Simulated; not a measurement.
# InNi, r2SCANh: a self-consistent calculation at fixed positions

Program: an electronic-structure code (development build), plane waves with its own PAW datasets. The cell is a crystal's, with a point defect. It was generated, and needn't be a real material.

## Input

Lengths are in Å, energies in eV and positions fractional. Keys for the starting density, mixing and convergence are left out.

```yaml
crystal:
  lattice:
    - [-0.020576, 2.848507, 2.901099]
    - [2.678333, 0.053152, 2.827371]
    - [2.832995, 2.929441, -0.10151]
  atoms:
    - { symbol: In, position: [0.472234, 0.468389, 0.541181] }
    - { symbol: Ni, position: [0.062514, 0.978862, 0.94854] }
kpoints:
  mp_grid: { grid: [4, 4, 3], shift: [0, 0, 0] }
magnetization:
  spin_polarized: false
scf:
  occupations: { method: fermi_dirac }
hamiltonian:
  pseudopotentials: { kind: paw }
  xc: r2scanh
basis:
  ecutwfc: 500
```

## Result

The hybrid ran on the mesh above. Its free energy and density were then corrected to a 6×6×5 mesh, by adding the change that an r2SCAN run showed between the two meshes.

- Free energy: -11454.5952 eV per cell, -5727.2976 eV per atom (its zero depends on the PAW datasets)
- Valence electrons: 31
- k-points at the start of the run: 26
- Spin: not polarised

Electrons near each atom are the smooth valence density's integral over a sphere (radii in Å: In 1.40, Ni 1.38). The spheres may overlap, only waves up to 11 Å⁻¹ are summed, and the values aren't ionic charges.

| Atom | Electrons |
|---|---|
| In 1 | 11.36 |
| Ni 2 | 17.31 |

Long-wave Fourier components of the smooth valence density, as the integral over the cell of the density times exp(-iG·r), in electrons:

| h k l | d, Å | Re | Im |
|---|---|---|---|
| 0 0 1 | 3.417 | 5.61 | 6.80 |
| 1 0 0 | 3.288 | 5.13 | -6.93 |
| 1 1 1 | 3.259 | 6.15 | -0.02 |
| 0 1 0 | 3.174 | 6.16 | 0.29 |
| 1 1 0 | 2.911 | 19.8 | -0.83 |
| 1 0 1 | 2.860 | 20.5 | -1.52 |
| 0 1 1 | 2.760 | 18.6 | 5.37 |
| 1 0 -1 | 2.067 | 12.7 | -5.06 |
| 0 1 -1 | 2.047 | 15.0 | 0.12 |
| 1 1 2 | 2.034 | 14.7 | 3.36 |
| 2 1 1 | 2.033 | 14.8 | -2.09 |
| 1 2 1 | 1.944 | 14.5 | 3.42 |
| 1 -1 0 | 1.941 | 13.5 | -5.30 |
| 1 1 -1 | 1.787 | 4.75 | -7.65 |

This state isn't known to be the ground state. Spin polarisation was switched off, and a magnetic state may lie much lower.
